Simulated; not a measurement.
# Rb2MoNaF6, PBE: a self-consistent calculation at fixed positions

Program: an electronic-structure code (development build), plane waves with its own PAW datasets. The cell is strained, with displaced atoms. It was generated, and needn't be a real material.

## Input

Lengths are in Å, energies in eV and positions fractional. Keys for the starting density, mixing and convergence are left out.

```yaml
crystal:
  lattice:
    - [-0.001835, 4.29466, 4.255356]
    - [4.20994, 0.045154, 4.208366]
    - [4.312898, 4.350629, -0.057804]
  atoms:
    - { symbol: Rb, position: [0.268114, 0.193622, 0.267235] }
    - { symbol: Rb, position: [0.739177, 0.782899, 0.724212] }
    - { symbol: Mo, position: [0.950515, 0.01071, 0.020971] }
    - { symbol: Na, position: [0.468757, 0.530986, 0.47896] }
    - { symbol: F, position: [0.762459, 0.276815, 0.243522] }
    - { symbol: F, position: [0.208975, 0.782168, 0.228786] }
    - { symbol: F, position: [0.237614, 0.733762, 0.762456] }
    - { symbol: F, position: [0.752252, 0.247354, 0.786833] }
    - { symbol: F, position: [0.25756, 0.211738, 0.752639] }
    - { symbol: F, position: [0.749253, 0.756718, 0.250228] }
kpoints:
  mp_grid: { grid: [4, 4, 4], shift: [0.0, 0.0, 0.5] }
magnetization:
  spin_polarized: false
scf:
  occupations: { method: fermi_dirac }
  lower_state_search: "off"
hamiltonian:
  pseudopotentials: { kind: paw }
  xc: pbe
basis:
  ecutwfc: 420
```

## Result

- Free energy: -17834.6328 eV per cell, -1783.4633 eV per atom (its zero depends on the PAW datasets)
- Energy extrapolated to zero smearing: -17834.4455 eV per cell
- Valence electrons: 83
- k-points at the start of the run: 32
- Spin: not polarised

Electrons near each atom are the smooth valence density's integral over a sphere (radii in Å: Rb 1.40, Mo 1.40, Na 1.40, F 0.96). The spheres may overlap, only waves up to 11 Å⁻¹ are summed, and the values aren't ionic charges.

| Atom | Electrons |
|---|---|
| Rb 1 | 7.48 |
| Rb 2 | 7.47 |
| Mo 3 | 13.02 |
| Na 4 | 8.65 |
| F 5 | 6.71 |
| F 6 | 6.74 |
| F 7 | 6.69 |
| F 8 | 6.77 |
| F 9 | 6.70 |
| F 10 | 6.76 |

Long-wave Fourier components of the smooth valence density, as its integral over the cell times exp(-iG·r), in electrons:

| h k l | d, Å | Re | Im |
|---|---|---|---|
| 0 0 1 | 5.019 | 4.49 | -2.58 |
| 1 0 0 | 4.933 | 3.85 | 1.89 |
| 1 1 1 | 4.929 | 4.37 | 0.19 |
| 0 1 0 | 4.860 | 8.07 | 1.15 |
| 1 0 1 | 4.299 | 18.9 | 2.67 |
| 0 1 1 | 4.261 | 17.9 | -3.62 |
| 1 1 0 | 4.260 | 18.1 | 0.83 |
| 1 1 2 | 3.062 | 12.5 | 4.66 |
| 1 0 -1 | 3.050 | 10.9 | 5.17 |
| 0 1 -1 | 3.029 | 11.2 | -2.16 |
| 2 1 1 | 3.023 | 11.2 | 3.68 |
| 1 -1 0 | 2.991 | 10.3 | 0.69 |
| 1 2 1 | 2.976 | 11.8 | -0.99 |
| 1 0 2 | 2.613 | -0.60 | -2.53 |

This state isn't known to be the ground state.
